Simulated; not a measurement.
# Y3Ga3Mg3, a composed functional: a self-consistent calculation at fixed positions

Program: an electronic-structure code (development build), plane waves with its own PAW datasets. The cell is a known structure type with other elements put in, then strained and with its atoms displaced. It was generated, and needn't be a real material.

## Input

Lengths are in Å, energies in eV and positions fractional. Keys for the starting density, mixing and convergence are left out.

```yaml
crystal:
  lattice:
    - [3.745175, 6.655403, -0.183583]
    - [-3.578602, 6.559232, 0.095155]
    - [-0.168868, -0.03093, 4.574066]
  atoms:
    - { symbol: "Y", position: [0.445235, 0.562783, 0.005628] }
    - { symbol: "Y", position: [0.577171, 0.001483, 0.999714] }
    - { symbol: "Y", position: [0.0093, 0.407359, 0.998638] }
    - { symbol: Ga, position: [0.994489, 0.010954, 0.999824] }
    - { symbol: Ga, position: [0.342718, 0.325074, 0.489872] }
    - { symbol: Ga, position: [0.661498, 0.673673, 0.506349] }
    - { symbol: Mg, position: [0.770386, 0.235506, 0.513331] }
    - { symbol: Mg, position: [0.246751, 0.995236, 0.491792] }
    - { symbol: Mg, position: [0.983597, 0.761717, 0.516831] }
kpoints:
  mp_grid: { grid: [3, 3, 4], shift: [0.5, 0.0, 0.0] }
magnetization:
  spin_polarized: false
scf:
  occupations: { method: cold, width: 0.0178 }
  lower_state_search: "off"
hamiltonian:
  pseudopotentials: { kind: paw }
  xc: { exchange: pbe, correlation: none }
basis:
  ecutwfc: 420
```

## Result

- Free energy: -28350.1946 eV per cell, -3150.0216 eV per atom (its zero depends on the PAW datasets)
- Energy extrapolated to zero smearing: -28350.1944 eV per cell
- Valence electrons: 102
- k-points at the start of the run: 19
- Spin: not polarised

Electrons near each atom are the smooth valence density's integral over a sphere (radii in Å: Y 1.40, Ga 1.40, Mg 1.40). The spheres may overlap, only waves up to 11 Å⁻¹ are summed, and the values aren't ionic charges.

| Atom | Electrons |
|---|---|
| Y 1 | 8.77 |
| Y 2 | 8.81 |
| Y 3 | 8.79 |
| Ga 4 | 12.04 |
| Ga 5 | 12.03 |
| Ga 6 | 12.06 |
| Mg 7 | 8.99 |
| Mg 8 | 8.93 |
| Mg 9 | 8.91 |

Long-wave Fourier components of the smooth valence density, as its integral over the cell times exp(-iG·r), in electrons:

| h k l | d, Å | Re | Im |
|---|---|---|---|
| 1 1 0 | 6.605 | 2.36 | -1.32 |
| 1 0 0 | 6.463 | 1.89 | 2.10 |
| 0 1 0 | 6.327 | 4.63 | -2.16 |
| 0 0 1 | 4.564 | -13.2 | 0.71 |
| 1 0 -1 | 3.861 | 9.15 | -1.39 |
| 2 1 0 | 3.814 | 14.9 | 4.14 |
| 0 1 1 | 3.809 | 4.60 | -2.05 |
| 1 1 -1 | 3.776 | 7.93 | -1.05 |
| 1 1 1 | 3.734 | 7.36 | -0.17 |
| 1 2 0 | 3.731 | 15.2 | -4.65 |
| 1 -1 0 | 3.653 | 18.0 | -1.94 |
| 1 0 1 | 3.608 | 4.82 | 1.22 |
| 0 1 -1 | 3.602 | 6.47 | -2.00 |
| 2 2 0 | 3.303 | 4.35 | -2.63 |

This state isn't known to be the ground state.
